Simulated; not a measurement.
# N2Bi2Ca6, r2SCAN: a self-consistent calculation at fixed positions

Program: an electronic-structure code (development build), plane waves with its own PAW datasets. The cell is strained, with displaced atoms. It was generated, and needn't be a real material.

## Input

Lengths are in Å, energies in eV and positions fractional. Keys for the starting density, mixing and convergence are left out.

```yaml
crystal:
  lattice:
    - [4.860398, -0.035086, -4.882787]
    - [-0.028463, 4.860536, 0.006623]
    - [4.892726, -0.02184, 4.915115]
  atoms:
    - { symbol: "N", position: [0.00284, 0.507701, 0.482574] }
    - { symbol: "N", position: [0.480432, 0.512726, 0.009078] }
    - { symbol: Bi, position: [0.012653, 0.004177, 0.01181] }
    - { symbol: Bi, position: [0.514099, 0.024606, 0.498542] }
    - { symbol: Ca, position: [0.232124, 0.510277, 0.737715] }
    - { symbol: Ca, position: [0.780591, 0.484145, 0.25781] }
    - { symbol: Ca, position: [0.990607, 0.992694, 0.509119] }
    - { symbol: Ca, position: [0.493303, 0.008069, 0.981426] }
    - { symbol: Ca, position: [0.254112, 0.525023, 0.26421] }
    - { symbol: Ca, position: [0.761699, 0.499818, 0.730694] }
kpoints:
  mp_grid: { grid: [3, 4, 3], shift: [0.0, 0.5, 0.5] }
magnetization:
  spin_polarized: false
scf:
  occupations: { method: fermi_dirac }
  lower_state_search: "off"
hamiltonian:
  pseudopotentials: { kind: paw }
  xc: r2scan
basis:
  ecutwfc: 500
```

## Result

- Free energy: -36533.0890 eV per cell, -3653.3089 eV per atom (its zero depends on the PAW datasets)
- Energy extrapolated to zero smearing: -36533.0887 eV per cell
- Valence electrons: 100
- k-points at the start of the run: 18
- Spin: not polarised

Electrons near each atom are the smooth valence density's integral over a sphere (radii in Å: N 1.02, Bi 1.40, Ca 1.40). The spheres may overlap, only waves up to 11 Å⁻¹ are summed, and the values aren't ionic charges.

| Atom | Electrons |
|---|---|
| N 1 | 4.90 |
| N 2 | 4.71 |
| Bi 3 | 13.04 |
| Bi 4 | 13.05 |
| Ca 5 | 8.53 |
| Ca 6 | 8.60 |
| Ca 7 | 8.55 |
| Ca 8 | 8.51 |
| Ca 9 | 8.59 |
| Ca 10 | 8.50 |

Long-wave Fourier components of the smooth valence density, as the integral over the cell of the density times exp(-iG·r), in electrons:

| h k l | d, Å | Re | Im |
|---|---|---|---|
| 0 0 1 | 6.935 | -2.86 | -0.48 |
| 1 0 0 | 6.889 | 2.97 | -0.55 |
| 1 0 -1 | 4.899 | -1.24 | -1.94 |
| 1 0 1 | 4.876 | -1.64 | -4.56 |
| 0 1 0 | 4.860 | -1.32 | -0.61 |
| 0 1 -1 | 3.992 | 2.35 | -0.34 |
| 1 -1 0 | 3.991 | -4.65 | -0.87 |
| 0 1 1 | 3.968 | 2.32 | 1.75 |
| 1 1 0 | 3.952 | 0.01 | 2.59 |
| 0 0 2 | 3.467 | 14.0 | -0.77 |
| 1 -1 1 | 3.463 | 14.5 | 0.73 |
| 1 -1 -1 | 3.455 | 13.9 | 0.10 |
| 1 1 -1 | 3.446 | 13.8 | -1.79 |
| 2 0 0 | 3.445 | 14.2 | 1.22 |

This state isn't known to be the ground state.
